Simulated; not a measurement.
# Eu2F4, PBEsol +U: a self-consistent calculation at fixed positions

Program: an electronic-structure code (development build), plane waves with its own PAW datasets. The cell is a known structure type with other elements put in, at an estimated volume. It was generated, and needn't be a real material.

## Input

Lengths are in Å, energies in eV and positions fractional. Keys for the starting density, mixing and convergence are left out.

```yaml
crystal:
  lattice:
    - [3.03291066, 3.03291066, 0.0]
    - [-3.03291066, 3.03291066, 0.0]
    - [0.0, 0.0, 6.06582131]
  atoms:
    - { symbol: Eu, position: [0.0, 0.0, 0.0], spin: 7.0 }
    - { symbol: Eu, position: [0.5, 0.5, 0.5], spin: 7.0 }
    - { symbol: F, position: [0.5, 0.0, 0.25] }
    - { symbol: F, position: [0.0, 0.5, 0.75] }
    - { symbol: F, position: [0.5, 0.0, 0.75] }
    - { symbol: F, position: [0.0, 0.5, 0.25] }
kpoints:
  mp_grid: { grid: [4, 4, 3], shift: [0.0, 0.0, 0.5] }
magnetization:
  spin_polarized: true
scf:
  occupations: { method: gaussian, width: 0.0988 }
hamiltonian:
  pseudopotentials: { kind: paw }
  xc: pbesol
  hubbard:
    projectors: all-electron-ortho-atomic
    sites: [{ species: Eu, l: f, u_eff: 2.23 }]
basis:
  ecutwfc: 420
```

## Result

- Free energy: -20541.5173 eV per cell, -3423.5862 eV per atom (its zero depends on the PAW datasets)
- Energy extrapolated to zero smearing: -20541.5173 eV per cell
- Valence electrons: 62
- k-points at the start of the run: 12
- Spin: collinear
- Total spin moment of the cell: about 14.0 μB

Electrons near each atom are the smooth valence density's integral over a sphere (radii in Å: Eu 1.40, F 0.96). The spheres may overlap, only waves up to 11 Å⁻¹ are summed, and the values aren't ionic charges. The spin moments are the program's own, from other spheres that don't overlap.

| Atom | Electrons | Spin moment, μB |
|---|---|---|
| Eu 1 | 14.78 | 6.81 |
| Eu 2 | 14.78 | 6.81 |
| F 3 | 6.68 | -0.01 |
| F 4 | 6.68 | -0.01 |
| F 5 | 6.68 | -0.01 |
| F 6 | 6.68 | -0.01 |

Long-wave Fourier components of the smooth valence density, as its integral over the cell times exp(-iG·r), in electrons:

| h k l | d, Å | Re | Im |
|---|---|---|---|
| 0 1 1 | 3.502 | 22.2 | 0.00 |
| 0 1 -1 | 3.502 | 22.2 | 0.00 |
| 1 0 1 | 3.502 | 22.2 | 0.00 |
| 1 0 -1 | 3.502 | 22.2 | 0.00 |
| 1 1 0 | 3.033 | -2.41 | 0.00 |
| 1 -1 0 | 3.033 | -2.41 | 0.00 |
| 0 0 2 | 3.033 | -2.41 | 0.00 |
| 0 2 0 | 2.145 | 30.7 | 0.00 |
| 2 0 0 | 2.145 | 30.7 | 0.00 |
| 1 1 2 | 2.145 | 30.7 | 0.00 |
| 1 1 -2 | 2.145 | 30.7 | 0.00 |
| 1 -1 2 | 2.145 | 30.7 | 0.00 |
| 1 -1 -2 | 2.145 | 30.7 | 0.00 |
| 1 2 1 | 1.829 | 10.4 | 0.00 |

This state isn't known to be the ground state.
